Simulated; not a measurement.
# Pd6S4K2, PBE: a self-consistent calculation at fixed positions

Program: an electronic-structure code (development build), plane waves with its own PAW datasets. The cell is a known structure type with other elements put in, then strained and with its atoms displaced. It was generated, and needn't be a real material.

## Input

Lengths are in Å, energies in eV and positions fractional. Keys for the starting density, mixing and convergence are left out.

```yaml
crystal:
  lattice:
    - [-0.002884, 3.940521, -0.026859]
    - [7.666064, -1.97566, -0.039296]
    - [3.438964, 0.048688, -7.938645]
  atoms:
    - { symbol: Pd, position: [0.047818, 0.095849, 0.599097] }
    - { symbol: Pd, position: [0.943844, 0.870043, 0.400916] }
    - { symbol: S, position: [0.202669, 0.387447, 0.32168] }
    - { symbol: S, position: [0.823526, 0.599825, 0.691113] }
    - { symbol: Pd, position: [0.670352, 0.372896, 0.583306] }
    - { symbol: Pd, position: [0.32747, 0.621047, 0.420221] }
    - { symbol: K, position: [0.118006, 0.298847, 0.954271] }
    - { symbol: K, position: [0.873873, 0.740737, 0.041173] }
    - { symbol: Pd, position: [0.608475, 0.21732, 0.345178] }
    - { symbol: Pd, position: [0.398841, 0.810967, 0.642872] }
    - { symbol: S, position: [0.514936, 0.049614, 0.752982] }
    - { symbol: S, position: [0.481249, 0.972288, 0.237326] }
kpoints:
  mp_grid: { grid: [5, 3, 3], shift: [0.5, 0.0, 0.0] }
magnetization:
  spin_polarized: false
scf:
  occupations: { method: fermi_dirac }
  lower_state_search: "off"
hamiltonian:
  pseudopotentials: { kind: paw }
  xc: pbe
basis:
  ecutwfc: 420
```

## Result

- Free energy: -48526.0319 eV per cell, -4043.8360 eV per atom (its zero depends on the PAW datasets)
- Energy extrapolated to zero smearing: -48525.8940 eV per cell
- Valence electrons: 150
- k-points at the start of the run: 23
- Spin: not polarised

Electrons near each atom are the smooth valence density's integral over a sphere (radii in Å: Pd 1.40, S 1.32, K 1.40). The spheres may overlap, only waves up to 11 Å⁻¹ are summed, and the values aren't ionic charges.

| Atom | Electrons |
|---|---|
| Pd 1 | 17.50 |
| Pd 2 | 17.47 |
| S 3 | 5.56 |
| S 4 | 5.44 |
| Pd 5 | 17.47 |
| Pd 6 | 17.43 |
| K 7 | 7.83 |
| K 8 | 7.82 |
| Pd 9 | 17.47 |
| Pd 10 | 17.39 |
| S 11 | 5.61 |
| S 12 | 5.47 |

Long-wave Fourier components of the smooth valence density, as its integral over the cell times exp(-iG·r), in electrons:

| h k l | d, Å | Re | Im |
|---|---|---|---|
| 0 0 1 | 7.914 | -64.8 | -0.02 |
| 0 1 0 | 7.012 | 10.1 | 0.73 |
| 0 1 1 | 6.781 | -5.15 | 0.70 |
| 0 1 -1 | 4.434 | -3.59 | -3.55 |
| 0 1 2 | 4.261 | -9.81 | -2.12 |
| 0 0 2 | 3.957 | 12.9 | -0.68 |
| 0 2 1 | 3.829 | -2.70 | 4.73 |
| 1 -1 0 | 3.800 | -3.12 | -3.24 |
| 1 0 0 | 3.787 | -4.42 | 1.00 |
| 1 0 1 | 3.591 | 12.0 | 1.19 |
| 1 -1 -1 | 3.562 | 5.78 | 3.49 |
| 0 2 0 | 3.506 | -20.1 | 6.65 |
| 0 2 2 | 3.390 | -1.67 | -3.65 |
| 1 -1 1 | 3.303 | 2.38 | 1.43 |

This state isn't known to be the ground state.
